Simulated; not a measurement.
# Te2OsSc6, PBE: a self-consistent calculation at fixed positions

Program: an electronic-structure code (development build), plane waves with its own PAW datasets. The cell is strained, with displaced atoms. It was generated, and needn't be a real material.

## Input

Lengths are in Å, energies in eV and positions fractional. Keys for the starting density, mixing and convergence are left out.

```yaml
crystal:
  lattice:
    - [7.369446, 0.00531, -0.002187]
    - [-3.680125, 6.375192, -0.000738]
    - [-0.001108, -0.001071, 3.740461]
  atoms:
    - { symbol: Te, position: [0.330531, 0.664786, 0.991233] }
    - { symbol: Te, position: [0.663048, 0.312975, 0.99378] }
    - { symbol: Os, position: [0.996783, 0.99256, 0.498387] }
    - { symbol: Sc, position: [0.612427, 0.998187, 0.517462] }
    - { symbol: Sc, position: [0.389168, 0.386551, 0.483179] }
    - { symbol: Sc, position: [0.012721, 0.621357, 0.504989] }
    - { symbol: Sc, position: [0.235462, 0.01304, 0.996019] }
    - { symbol: Sc, position: [0.763735, 0.768016, 0.99613] }
    - { symbol: Sc, position: [0.007868, 0.241427, 0.998704] }
kpoints:
  mp_grid: { grid: [3, 3, 5], shift: [0.5, 0.0, 0.5] }
magnetization:
  spin_polarized: false
scf:
  occupations: { method: fermi_dirac }
  lower_state_search: "off"
hamiltonian:
  pseudopotentials: { kind: paw }
  xc: pbe
basis:
  ecutwfc: 420
```

## Result

- Free energy: -38164.4708 eV per cell, -4240.4968 eV per atom (its zero depends on the PAW datasets)
- Energy extrapolated to zero smearing: -38164.3539 eV per cell
- Valence electrons: 114
- k-points at the start of the run: 23
- Spin: not polarised

Electrons near each atom are the smooth valence density's integral over a sphere (radii in Å: Te 1.40, Os 1.40, Sc 1.40). The spheres may overlap, only waves up to 11 Å⁻¹ are summed, and the values aren't ionic charges.

| Atom | Electrons |
|---|---|
| Te 1 | 14.41 |
| Te 2 | 14.39 |
| Os 3 | 15.27 |
| Sc 4 | 9.72 |
| Sc 5 | 9.67 |
| Sc 6 | 9.67 |
| Sc 7 | 10.03 |
| Sc 8 | 9.97 |
| Sc 9 | 9.95 |

Long-wave Fourier components of the smooth valence density, as its integral over the cell times exp(-iG·r), in electrons:

| h k l | d, Å | Re | Im |
|---|---|---|---|
| 1 0 0 | 6.385 | 6.30 | -1.16 |
| 0 1 0 | 6.378 | 8.19 | -0.60 |
| 1 -1 0 | 6.377 | 6.02 | 0.84 |
| 0 0 1 | 3.740 | 11.1 | 1.65 |
| 1 1 0 | 3.685 | 16.1 | 6.95 |
| 2 -1 0 | 3.685 | 16.4 | -4.10 |
| 1 -2 0 | 3.681 | 18.0 | 0.40 |
| 1 0 -1 | 3.229 | -7.60 | 0.04 |
| 0 1 -1 | 3.227 | -6.81 | -2.85 |
| 1 -1 -1 | 3.227 | -8.08 | 2.85 |
| 1 0 1 | 3.226 | -9.12 | -0.54 |
| 1 -1 1 | 3.226 | -8.93 | -0.86 |
| 0 1 1 | 3.226 | -8.45 | -1.26 |
| 2 0 0 | 3.192 | 2.08 | -1.85 |

This state isn't known to be the ground state.
